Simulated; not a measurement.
# Te2Au2Pr2, r2SCAN: a self-consistent calculation at fixed positions

Program: an electronic-structure code (development build), plane waves with its own PAW datasets. The cell is a known structure type with other elements put in, at an estimated volume. It was generated, and needn't be a real material.

## Input

Lengths are in Å, energies in eV and positions fractional. Keys for the starting density, mixing and convergence are left out.

```yaml
crystal:
  lattice:
    - [4.635981, 0.0, 0.0]
    - [-2.31799, 4.014879, 0.0]
    - [0.0, 0.0, 8.594857]
  atoms:
    - { symbol: Te, position: [0.3333, 0.6667, 0.75] }
    - { symbol: Te, position: [0.6666, 0.3333, 0.25] }
    - { symbol: Au, position: [0.3333, 0.6667, 0.25] }
    - { symbol: Au, position: [0.6666, 0.3333, 0.75] }
    - { symbol: Pr, position: [0.0, 0.0, 0.0] }
    - { symbol: Pr, position: [0.0, 0.0, 0.5] }
kpoints:
  mp_grid: { grid: [5, 5, 2], shift: [0.0, 0.0, 0.5] }
magnetization:
  spin_polarized: false
scf:
  occupations: { method: fermi_dirac, width: 0.0681 }
  lower_state_search: standard
hamiltonian:
  pseudopotentials: { kind: paw }
  xc: r2scan
basis:
  ecutwfc: 500
```

## Result

- Free energy: -54215.9174 eV per cell, -9035.9862 eV per atom (its zero depends on the PAW datasets)
- Energy extrapolated to zero smearing: -54215.7073 eV per cell
- Valence electrons: 96
- k-points at the start of the run: 9
- Spin: not polarised

Electrons near each atom are the smooth valence density's integral over a sphere (radii in Å: Te 1.40, Au 1.40, Pr 1.40). The spheres may overlap, only waves up to 11 Å⁻¹ are summed, and the values aren't ionic charges.

| Atom | Electrons |
|---|---|
| Te 1 | 14.25 |
| Te 2 | 14.25 |
| Au 3 | 18.01 |
| Au 4 | 18.01 |
| Pr 5 | 10.36 |
| Pr 6 | 10.36 |

Long-wave Fourier components of the smooth valence density, as its integral over the cell times exp(-iG·r), in electrons:

| h k l | d, Å | Re | Im |
|---|---|---|---|
| 0 0 2 | 4.297 | -37.1 | 0.00 |
| 0 1 0 | 4.015 | -10.5 | 0.00 |
| 1 0 0 | 4.015 | -10.5 | -0.01 |
| 1 -1 0 | 4.015 | -10.5 | -0.01 |
| 0 1 1 | 3.638 | 4.71 | 0.00 |
| 0 1 -1 | 3.638 | -4.71 | 0.00 |
| 1 0 1 | 3.638 | -4.71 | 0.00 |
| 1 0 -1 | 3.638 | 4.71 | 0.00 |
| 1 -1 1 | 3.638 | 4.71 | 0.00 |
| 1 -1 -1 | 3.638 | -4.71 | 0.00 |
| 0 1 2 | 2.934 | 31.4 | 0.00 |
| 0 1 -2 | 2.934 | 31.4 | 0.00 |
| 1 0 2 | 2.934 | 31.4 | 0.01 |
| 1 0 -2 | 2.934 | 31.4 | 0.01 |

This state isn't known to be the ground state.
